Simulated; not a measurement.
# Rh4Tb2, LDA: a self-consistent calculation at fixed positions

Program: an electronic-structure code (development build), plane waves with its own PAW datasets. The cell is a known structure type with other elements put in, at an estimated volume. It was generated, and needn't be a real material.

## Input

Lengths are in Å, energies in eV and positions fractional. Keys for the starting density, mixing and convergence are left out.

```yaml
crystal:
  lattice:
    - [0.0, 3.771417, 3.771417]
    - [3.771417, 0.0, 3.771417]
    - [3.771417, 3.771417, 0.0]
  atoms:
    - { symbol: Rh, position: [0.625, 0.625, 0.625] }
    - { symbol: Rh, position: [0.125, 0.625, 0.625] }
    - { symbol: Rh, position: [0.625, 0.625, 0.125] }
    - { symbol: Rh, position: [0.625, 0.125, 0.625] }
    - { symbol: Tb, position: [0.0, 0.0, 0.0] }
    - { symbol: Tb, position: [0.25, 0.25, 0.25] }
kpoints:
  mp_grid: { grid: [4, 4, 4], shift: [0.0, 0.0, 0.0] }
magnetization:
  spin_polarized: false
scf:
  occupations: { method: fermi_dirac, width: 0.1384 }
  lower_state_search: "off"
hamiltonian:
  pseudopotentials: { kind: paw }
  xc: lda
basis:
  ecutwfc: 420
```

## Result

- Free energy: -44577.1007 eV per cell, -7429.5168 eV per atom (its zero depends on the PAW datasets)
- Energy extrapolated to zero smearing: -44575.8247 eV per cell
- Valence electrons: 106
- k-points at the start of the run: 8
- Spin: not polarised

Electrons near each atom are the smooth valence density's integral over a sphere (radii in Å: Rh 1.40, Tb 1.40). The spheres may overlap, only waves up to 11 Å⁻¹ are summed, and the values aren't ionic charges.

| Atom | Electrons |
|---|---|
| Rh 1 | 16.36 |
| Rh 2 | 16.36 |
| Rh 3 | 16.36 |
| Rh 4 | 16.36 |
| Tb 5 | 16.97 |
| Tb 6 | 16.97 |

Long-wave Fourier components of the smooth valence density, as its integral over the cell times exp(-iG·r), in electrons:

| h k l | d, Å | Re | Im |
|---|---|---|---|
| 0 1 0 | 4.355 | -4.51 | 4.51 |
| 1 0 0 | 4.355 | -4.51 | 4.51 |
| 0 0 1 | 4.355 | -4.51 | 4.51 |
| 1 1 1 | 4.355 | -4.51 | -4.51 |
| 1 -1 0 | 2.667 | 21.0 | 0.00 |
| 0 1 -1 | 2.667 | 21.0 | 0.00 |
| 1 0 -1 | 2.667 | 21.0 | 0.00 |
| 1 2 1 | 2.667 | 21.0 | 0.00 |
| 2 1 1 | 2.667 | 21.0 | 0.00 |
| 1 1 2 | 2.667 | 21.0 | 0.00 |
| 1 -1 1 | 2.274 | 20.3 | -20.3 |
| 1 -1 -1 | 2.274 | 20.3 | 20.3 |
| 0 2 1 | 2.274 | 20.3 | 20.3 |
| 1 2 0 | 2.274 | 20.3 | 20.3 |

This state isn't known to be the ground state.
